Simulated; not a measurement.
# NaBr, PBE: a self-consistent calculation at fixed positions

Program: an electronic-structure code (development build), plane waves with its own PAW datasets. The cell is a known structure type with other elements put in, at an estimated volume. It was generated, and needn't be a real material.

## Input

Lengths are in Å, energies in eV and positions fractional. Keys for the starting density, mixing and convergence are left out.

```yaml
crystal:
  lattice:
    - [0.0, 2.934649, 2.934649]
    - [2.934649, 0.0, 2.934649]
    - [2.934649, 2.934649, 0.0]
  atoms:
    - { symbol: Na, position: [0.0, 0.0, 0.0] }
    - { symbol: Br, position: [0.5, 0.5, 0.5] }
kpoints:
  mp_grid: { grid: [5, 5, 5], shift: [0.0, 0.0, 0.0] }
magnetization:
  spin_polarized: false
scf:
  occupations: { method: fermi_dirac }
  lower_state_search: "off"
hamiltonian:
  pseudopotentials: { kind: paw }
  xc: pbe
basis:
  ecutwfc: 420
```

## Result

- Free energy: -4272.7382 eV per cell, -2136.3691 eV per atom (its zero depends on the PAW datasets)
- Energy extrapolated to zero smearing: -4272.7382 eV per cell
- Valence electrons: 16
- k-points at the start of the run: 10
- Spin: not polarised

Electrons near each atom are the smooth valence density's integral over a sphere (radii in Å: Na 1.40, Br 1.40). The spheres may overlap, only waves up to 11 Å⁻¹ are summed, and the values aren't ionic charges.

| Atom | Electrons |
|---|---|
| Na 1 | 8.26 |
| Br 2 | 6.14 |

Long-wave Fourier components of the smooth valence density, as its integral over the cell times exp(-iG·r), in electrons:

| h k l | d, Å | Re | Im |
|---|---|---|---|
| 0 0 1 | 3.389 | 3.40 | 0.00 |
| 0 1 0 | 3.389 | 3.40 | 0.00 |
| 1 0 0 | 3.389 | 3.40 | 0.00 |
| 1 1 1 | 3.389 | 3.40 | 0.00 |
| 0 1 1 | 2.935 | 9.36 | 0.00 |
| 1 0 1 | 2.935 | 9.36 | 0.00 |
| 1 1 0 | 2.935 | 9.36 | 0.00 |
| 0 1 -1 | 2.075 | 6.38 | 0.00 |
| 1 0 -1 | 2.075 | 6.38 | 0.00 |
| 1 1 2 | 2.075 | 6.38 | 0.00 |
| 1 2 1 | 2.075 | 6.38 | 0.00 |
| 1 -1 0 | 2.075 | 6.38 | 0.00 |
| 2 1 1 | 2.075 | 6.38 | 0.00 |
| 0 1 2 | 1.770 | 4.55 | 0.00 |

This state isn't known to be the ground state.
